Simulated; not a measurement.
# Sb2Y2Ag2, PBE: a self-consistent calculation at fixed positions

Program: an electronic-structure code (development build), plane waves with its own PAW datasets. The cell is a known structure type with other elements put in, then strained and with its atoms displaced. It was generated, and needn't be a real material.

## Input

Lengths are in Å, energies in eV and positions fractional. Keys for the starting density, mixing and convergence are left out.

```yaml
crystal:
  lattice:
    - [2.353505, 4.04961, -0.024649]
    - [-2.356297, 4.051222, -0.034005]
    - [0.016297, -0.05899, 8.244555]
  atoms:
    - { symbol: Sb, position: [0.327519, 0.341795, 0.253917] }
    - { symbol: Sb, position: [0.668855, 0.659876, 0.751564] }
    - { symbol: "Y", position: [0.972635, 0.017301, 0.998132] }
    - { symbol: "Y", position: [0.000524, 0.004301, 0.500318] }
    - { symbol: Ag, position: [0.326261, 0.334609, 0.746759] }
    - { symbol: Ag, position: [0.67528, 0.663459, 0.245517] }
kpoints:
  mp_grid: { grid: [5, 5, 3], shift: [0.0, 0.0, 0.5] }
magnetization:
  spin_polarized: false
scf:
  occupations: { method: fermi_dirac }
  lower_state_search: "off"
hamiltonian:
  pseudopotentials: { kind: paw }
  xc: pbe
basis:
  ecutwfc: 420
```

## Result

- Free energy: -35850.8391 eV per cell, -5975.1399 eV per atom (its zero depends on the PAW datasets)
- Energy extrapolated to zero smearing: -35850.7719 eV per cell
- Valence electrons: 90
- k-points at the start of the run: 38
- Spin: not polarised

Electrons near each atom are the smooth valence density's integral over a sphere (radii in Å: Sb 1.40, Y 1.40, Ag 1.40). The spheres may overlap, only waves up to 11 Å⁻¹ are summed, and the values aren't ionic charges.

| Atom | Electrons |
|---|---|
| Sb 1 | 13.20 |
| Sb 2 | 13.20 |
| Y 3 | 8.73 |
| Y 4 | 8.73 |
| Ag 5 | 18.17 |
| Ag 6 | 18.16 |

Long-wave Fourier components of the smooth valence density, as its integral over the cell times exp(-iG·r), in electrons:

| h k l | d, Å | Re | Im |
|---|---|---|---|
| 0 0 1 | 8.244 | -0.06 | 0.14 |
| 0 0 2 | 4.122 | -38.2 | -0.57 |
| 0 1 0 | 4.073 | -13.5 | -0.98 |
| 1 0 0 | 4.070 | -10.5 | 1.13 |
| 1 1 0 | 4.050 | -12.7 | 0.14 |
| 0 1 -1 | 3.667 | -7.23 | 0.04 |
| 1 1 -1 | 3.656 | 6.15 | -0.46 |
| 1 0 -1 | 3.655 | -7.38 | 2.30 |
| 1 0 1 | 3.644 | 7.22 | 1.80 |
| 0 1 1 | 3.636 | 7.19 | 0.69 |
| 1 1 1 | 3.615 | -6.13 | -0.13 |
| 0 1 -2 | 2.913 | 31.5 | -1.03 |
| 1 1 -2 | 2.910 | 31.7 | -0.21 |
| 1 0 -2 | 2.902 | 28.9 | 0.51 |

This state isn't known to be the ground state.
